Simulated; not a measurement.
# FeMg6Bi2, PBE: a self-consistent calculation at fixed positions

Program: an electronic-structure code (development build), plane waves with its own PAW datasets. The cell is a known structure type with other elements put in, at an estimated volume. It was generated, and needn't be a real material.

## Input

Lengths are in Å, energies in eV and positions fractional. Keys for the starting density, mixing and convergence are left out.

```yaml
crystal:
  lattice:
    - [7.423121, 0.0, 0.0]
    - [-3.711561, 6.428615, 0.0]
    - [0.0, 0.0, 3.759915]
  atoms:
    - { symbol: Fe, position: [0.0, 0.0, 0.5] }
    - { symbol: Mg, position: [0.235, 0.0, 0.0] }
    - { symbol: Mg, position: [0.765, 0.765, 0.0] }
    - { symbol: Mg, position: [0.0, 0.235, 0.0] }
    - { symbol: Mg, position: [0.601, 0.0, 0.5] }
    - { symbol: Mg, position: [0.399, 0.399, 0.5] }
    - { symbol: Mg, position: [0.0, 0.601, 0.5] }
    - { symbol: Bi, position: [0.3333, 0.6667, 0.0] }
    - { symbol: Bi, position: [0.6667, 0.3333, 0.0] }
kpoints:
  mp_grid: { grid: [3, 3, 5], shift: [0.0, 0.0, 0.0] }
magnetization:
  spin_polarized: false
scf:
  occupations: { method: fermi_dirac, width: 0.0947 }
  lower_state_search: "off"
hamiltonian:
  pseudopotentials: { kind: paw }
  xc: pbe
basis:
  ecutwfc: 420
```

## Result

- Free energy: -40815.1001 eV per cell, -4535.0111 eV per atom (its zero depends on the PAW datasets)
- Energy extrapolated to zero smearing: -40814.9906 eV per cell
- Valence electrons: 106
- k-points at the start of the run: 12
- Spin: not polarised

Electrons near each atom are the smooth valence density's integral over a sphere (radii in Å: Fe 1.40, Mg 1.40, Bi 1.40). The spheres may overlap, only waves up to 11 Å⁻¹ are summed, and the values aren't ionic charges.

| Atom | Electrons |
|---|---|
| Fe 1 | 15.61 |
| Mg 2 | 9.13 |
| Mg 3 | 9.13 |
| Mg 4 | 9.13 |
| Mg 5 | 8.97 |
| Mg 6 | 8.97 |
| Mg 7 | 8.97 |
| Bi 8 | 13.10 |
| Bi 9 | 13.10 |

Long-wave Fourier components of the smooth valence density, as its integral over the cell times exp(-iG·r), in electrons:

| h k l | d, Å | Re | Im |
|---|---|---|---|
| 0 1 0 | 6.429 | 7.36 | 0.00 |
| 1 0 0 | 6.429 | 7.36 | 0.00 |
| 1 -1 0 | 6.429 | 7.35 | 0.00 |
| 0 0 1 | 3.760 | 6.68 | 0.00 |
| 1 1 0 | 3.712 | 15.8 | 2.60 |
| 1 -2 0 | 3.712 | 15.8 | 2.60 |
| 2 -1 0 | 3.712 | 15.8 | -2.60 |
| 0 1 1 | 3.246 | -7.42 | 0.00 |
| 0 1 -1 | 3.246 | -7.42 | 0.00 |
| 1 0 1 | 3.246 | -7.42 | 0.00 |
| 1 0 -1 | 3.246 | -7.42 | 0.00 |
| 1 -1 1 | 3.246 | -7.43 | 0.00 |
| 1 -1 -1 | 3.246 | -7.43 | 0.00 |
| 0 2 0 | 3.214 | 7.84 | 0.00 |

This state isn't known to be the ground state.
